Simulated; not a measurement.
# CsMg4Ir3, r2SCAN: a self-consistent calculation at fixed positions

Program: an electronic-structure code (development build), plane waves with its own PAW datasets. The cell is a known structure type with other elements put in, then strained and with its atoms displaced. It was generated, and needn't be a real material.

## Input

Lengths are in Å, energies in eV and positions fractional. Keys for the starting density, mixing and convergence are left out.

```yaml
crystal:
  lattice:
    - [4.149498, -0.032076, 0.103118]
    - [-0.032076, 4.229351, -0.01158]
    - [0.24724, -0.027765, 10.05656]
  atoms:
    - { symbol: Cs, position: [0.929721, 0.023812, 0.508182] }
    - { symbol: Mg, position: [0.030704, 0.553641, 0.167195] }
    - { symbol: Mg, position: [0.558502, 0.003284, 0.154963] }
    - { symbol: Mg, position: [0.98406, 0.488703, 0.816079] }
    - { symbol: Mg, position: [0.585558, 0.984495, 0.817043] }
    - { symbol: Ir, position: [0.522771, 0.463745, 0.291238] }
    - { symbol: Ir, position: [0.476385, 0.549074, 0.682378] }
    - { symbol: Ir, position: [0.033594, 0.969019, 0.021971] }
kpoints:
  mp_grid: { grid: [4, 4, 2], shift: [0.0, 0.0, 0.0] }
magnetization:
  spin_polarized: false
scf:
  occupations: { method: fermi_dirac }
  lower_state_search: "off"
hamiltonian:
  pseudopotentials: { kind: paw }
  xc: r2scan
basis:
  ecutwfc: 500
```

## Result

- Free energy: -49232.9020 eV per cell, -6154.1128 eV per atom (its zero depends on the PAW datasets)
- Energy extrapolated to zero smearing: -49232.8427 eV per cell
- Valence electrons: 100
- k-points at the start of the run: 20
- Spin: not polarised

Electrons near each atom are the smooth valence density's integral over a sphere (radii in Å: Cs 1.40, Mg 1.40, Ir 1.40). The spheres may overlap, only waves up to 11 Å⁻¹ are summed, and the values aren't ionic charges.

| Atom | Electrons |
|---|---|
| Cs 1 | 6.71 |
| Mg 2 | 9.64 |
| Mg 3 | 9.61 |
| Mg 4 | 9.28 |
| Mg 5 | 9.28 |
| Ir 6 | 16.06 |
| Ir 7 | 16.10 |
| Ir 8 | 16.13 |

Long-wave Fourier components of the smooth valence density, as its integral over the cell times exp(-iG·r), in electrons:

| h k l | d, Å | Re | Im |
|---|---|---|---|
| 0 0 1 | 10.047 | 15.2 | -1.48 |
| 0 0 2 | 5.024 | -21.3 | -10.8 |
| 0 1 0 | 4.229 | -7.05 | 5.62 |
| 1 0 0 | 4.145 | -7.06 | 5.69 |
| 0 1 -1 | 3.905 | 20.1 | 4.28 |
| 1 0 1 | 3.901 | 15.7 | -1.82 |
| 0 1 1 | 3.891 | 12.3 | 2.88 |
| 1 0 -1 | 3.767 | 16.3 | -0.78 |
| 0 0 3 | 3.349 | -3.96 | -5.60 |
| 1 0 2 | 3.278 | 23.8 | -3.85 |
| 0 1 -2 | 3.243 | 24.6 | 1.68 |
| 0 1 2 | 3.227 | 36.4 | -1.39 |
| 1 0 -2 | 3.123 | 31.2 | -4.56 |
| 1 -1 0 | 2.983 | 3.57 | 3.81 |

This state isn't known to be the ground state.
